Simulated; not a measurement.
# Li4Al4O8, r2SCAN: a self-consistent calculation at fixed positions

Program: an electronic-structure code (development build), plane waves with its own PAW datasets. The cell matches entry 4002660 of the Crystallography Open Database, at 1.049 times its volume per atom.

## Input

Lengths are in Å, energies in eV and positions fractional. Keys for the starting density, mixing and convergence are left out.

```yaml
crystal:
  lattice:
    - [5.309663, 0.0, 0.0]
    - [0.0, 5.309663, 0.0]
    - [0.0, 0.0, 6.507314]
  atoms:
    - { symbol: Li, position: [0.7959, 0.7959, 0.0] }
    - { symbol: Li, position: [0.7041, 0.2959, 0.25] }
    - { symbol: Li, position: [0.2041, 0.2041, 0.5] }
    - { symbol: Li, position: [0.2959, 0.7041, 0.75] }
    - { symbol: Al, position: [0.1839, 0.1839, 0.0] }
    - { symbol: Al, position: [0.3161, 0.6839, 0.25] }
    - { symbol: Al, position: [0.8161, 0.8161, 0.5] }
    - { symbol: Al, position: [0.6839, 0.3161, 0.75] }
    - { symbol: O, position: [0.3421, 0.2847, 0.7767] }
    - { symbol: O, position: [0.2153, 0.8421, 0.0267] }
    - { symbol: O, position: [0.6579, 0.7153, 0.2767] }
    - { symbol: O, position: [0.7847, 0.1579, 0.5267] }
    - { symbol: O, position: [0.8421, 0.2153, 0.9733] }
    - { symbol: O, position: [0.7153, 0.6579, 0.7233] }
    - { symbol: O, position: [0.1579, 0.7847, 0.4733] }
    - { symbol: O, position: [0.2847, 0.3421, 0.2233] }
kpoints:
  mp_grid: { grid: [4, 4, 3], shift: [0.5, 0.5, 0.0] }
magnetization:
  spin_polarized: false
scf:
  occupations: { method: fermi_dirac }
  lower_state_search: "off"
hamiltonian:
  pseudopotentials: { kind: paw }
  xc: r2scan
basis:
  ecutwfc: 500
```

## Result

- Free energy: -7556.6485 eV per cell, -472.2905 eV per atom (its zero depends on the PAW datasets)
- Energy extrapolated to zero smearing: -7556.6485 eV per cell
- Valence electrons: 72
- k-points at the start of the run: 6
- Spin: not polarised

Electrons near each atom are the smooth valence density's integral over a sphere (radii in Å: Li 1.40, Al 1.40, O 0.95). The spheres may overlap, only waves up to 11 Å⁻¹ are summed, and the values aren't ionic charges.

| Atom | Electrons |
|---|---|
| Li 1 | 3.09 |
| Li 2 | 3.09 |
| Li 3 | 3.09 |
| Li 4 | 3.09 |
| Al 5 | 4.03 |
| Al 6 | 4.03 |
| Al 7 | 4.03 |
| Al 8 | 4.03 |
| O 9 | 5.84 |
| O 10 | 5.84 |
| O 11 | 5.84 |
| O 12 | 5.84 |
| O 13 | 5.84 |
| O 14 | 5.84 |
| O 15 | 5.84 |
| O 16 | 5.84 |

Long-wave Fourier components of the smooth valence density, as its integral over the cell times exp(-iG·r), in electrons:

| h k l | d, Å | Re | Im |
|---|---|---|---|
| 0 1 1 | 4.114 | 2.49 | -2.49 |
| 0 1 -1 | 4.114 | -2.49 | -2.49 |
| 1 0 1 | 4.114 | -2.49 | -2.49 |
| 1 0 -1 | 4.114 | 2.49 | -2.49 |
| 1 1 0 | 3.755 | 6.14 | 0.00 |
| 1 -1 0 | 3.755 | 6.14 | 0.00 |
| 1 1 1 | 3.252 | 0.00 | -3.14 |
| 1 1 -1 | 3.252 | 0.00 | -3.14 |
| 1 -1 1 | 3.252 | 3.14 | 0.00 |
| 1 -1 -1 | 3.252 | -3.14 | 0.00 |
| 0 1 2 | 2.774 | 15.2 | 0.00 |
| 0 1 -2 | 2.774 | 15.2 | 0.00 |
| 1 0 2 | 2.774 | 15.2 | 0.00 |
| 1 0 -2 | 2.774 | 15.2 | 0.00 |

This state isn't known to be the ground state.
